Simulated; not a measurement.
# SiGe, PBE: a self-consistent calculation at fixed positions

Program: an electronic-structure code (development build), plane waves with its own PAW datasets. The cell is a known structure type with other elements put in, at an estimated volume. It was generated, and needn't be a real material.

## Input

Lengths are in Å, energies in eV and positions fractional. Keys for the starting density, mixing and convergence are left out.

```yaml
crystal:
  lattice:
    - [0.0, 2.540704, 2.540704]
    - [2.540704, 0.0, 2.540704]
    - [2.540704, 2.540704, 0.0]
  atoms:
    - { symbol: Si, position: [0.0, 0.0, 0.0] }
    - { symbol: Ge, position: [0.5, 0.5, 0.5] }
kpoints:
  mp_grid: { grid: [6, 6, 6], shift: [0.0, 0.0, 0.0] }
magnetization:
  spin_polarized: false
scf:
  occupations: { method: fermi_dirac, width: 0.0652 }
  lower_state_search: "off"
hamiltonian:
  pseudopotentials: { kind: paw }
  xc: pbe
basis:
  ecutwfc: 420
```

## Result

- Free energy: -4929.9909 eV per cell, -2464.9954 eV per atom (its zero depends on the PAW datasets)
- Energy extrapolated to zero smearing: -4929.9835 eV per cell
- Valence electrons: 18
- k-points at the start of the run: 16
- Spin: not polarised

Electrons near each atom are the smooth valence density's integral over a sphere (radii in Å: Si 1.40, Ge 1.40). The spheres may overlap, only waves up to 11 Å⁻¹ are summed, and the values aren't ionic charges.

| Atom | Electrons |
|---|---|
| Si 1 | 3.44 |
| Ge 2 | 13.12 |

Long-wave Fourier components of the smooth valence density, as the integral over the cell of the density times exp(-iG·r), in electrons:

| h k l | d, Å | Re | Im |
|---|---|---|---|
| 0 0 1 | 2.934 | -8.55 | 0.00 |
| 0 1 0 | 2.934 | -8.55 | 0.00 |
| 1 0 0 | 2.934 | -8.55 | 0.00 |
| 1 1 1 | 2.934 | -8.55 | 0.00 |
| 0 1 1 | 2.541 | 9.25 | 0.00 |
| 1 0 1 | 2.541 | 9.25 | 0.00 |
| 1 1 0 | 2.541 | 9.25 | 0.00 |
| 0 1 -1 | 1.796 | 6.52 | 0.00 |
| 1 0 -1 | 1.796 | 6.52 | 0.00 |
| 1 1 2 | 1.796 | 6.52 | 0.00 |
| 1 -1 0 | 1.796 | 6.52 | 0.00 |
| 1 2 1 | 1.796 | 6.52 | 0.00 |
| 2 1 1 | 1.796 | 6.52 | 0.00 |
| 0 1 2 | 1.532 | -5.91 | 0.00 |

This state isn't known to be the ground state.
